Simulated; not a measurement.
# Ge4Hf2, a composed functional: a self-consistent calculation at fixed positions

Program: an electronic-structure code (development build), plane waves with its own PAW datasets. The cell is a known structure type with other elements put in, then strained and with its atoms displaced. It was generated, and needn't be a real material.

## Input

Lengths are in Å, energies in eV and positions fractional. Keys for the starting density, mixing and convergence are left out.

```yaml
crystal:
  lattice:
    - [3.974062, 0.002858, 0.052234]
    - [1.981384, -7.511588, -0.079375]
    - [-0.051838, -0.052983, -3.755952]
  atoms:
    - { symbol: Ge, position: [0.700017, 0.490273, 0.664443] }
    - { symbol: Ge, position: [0.216987, 0.522038, 0.289571] }
    - { symbol: Hf, position: [0.04171, 0.773937, 0.745342] }
    - { symbol: Hf, position: [0.89621, 0.224423, 0.192278] }
    - { symbol: Ge, position: [0.510557, 0.128537, 0.702566] }
    - { symbol: Ge, position: [0.529214, 0.880317, 0.179886] }
kpoints:
  mp_grid: { grid: [3, 2, 3], shift: [0, 0, 0] }
magnetization:
  spin_polarized: false
scf:
  occupations: { method: methfessel_paxton, width: 0.0172 }
hamiltonian:
  pseudopotentials: { kind: paw }
  xc:
    exchange: pbe
    correlation: pbe
    exx: [{ coeff: 0.221, omega: 0.697 }, { coeff: 0.114 }]
basis:
  ecutwfc: 420
```

## Result

The hybrid ran on the mesh above. Its free energy and density were then corrected to a 5×3×5 mesh, by adding the change that a PBE run showed between the two meshes.

- Free energy: -48625.1641 eV per cell, -8104.1940 eV per atom (its zero depends on the PAW datasets)
- Valence electrons: 108
- k-points at the start of the run: 10
- Spin: not polarised

Electrons near each atom are the smooth valence density's integral over a sphere (radii in Å: Ge 1.40, Hf 1.40). The spheres may overlap, only waves up to 11 Å⁻¹ are summed, and the values aren't ionic charges.

| Atom | Electrons |
|---|---|
| Ge 1 | 13.25 |
| Ge 2 | 13.26 |
| Hf 3 | 24.02 |
| Hf 4 | 23.96 |
| Ge 5 | 13.13 |
| Ge 6 | 13.07 |

Long-wave Fourier components of the smooth valence density, as its integral over the cell times exp(-iG·r), in electrons:

| h k l | d, Å | Re | Im |
|---|---|---|---|
| 0 1 0 | 7.511 | 0.02 | 0.53 |
| 1 0 0 | 3.842 | 12.3 | 9.39 |
| 1 1 0 | 3.840 | 9.43 | 7.84 |
| 0 2 0 | 3.755 | -16.1 | -2.05 |
| 0 0 1 | 3.754 | -0.32 | 0.66 |
| 0 1 1 | 3.396 | -10.3 | -0.81 |
| 0 1 -1 | 3.321 | 29.7 | -2.91 |
| 1 -1 0 | 3.114 | -24.4 | -0.98 |
| 1 2 0 | 3.111 | -31.3 | -5.88 |
| 1 0 -1 | 2.731 | 5.81 | 3.15 |
| 1 1 -1 | 2.710 | 21.0 | -6.71 |
| 0 2 1 | 2.693 | -7.24 | 1.96 |
| 1 1 1 | 2.659 | -19.0 | -5.96 |
| 1 0 1 | 2.641 | 1.94 | 0.61 |

This state isn't known to be the ground state.
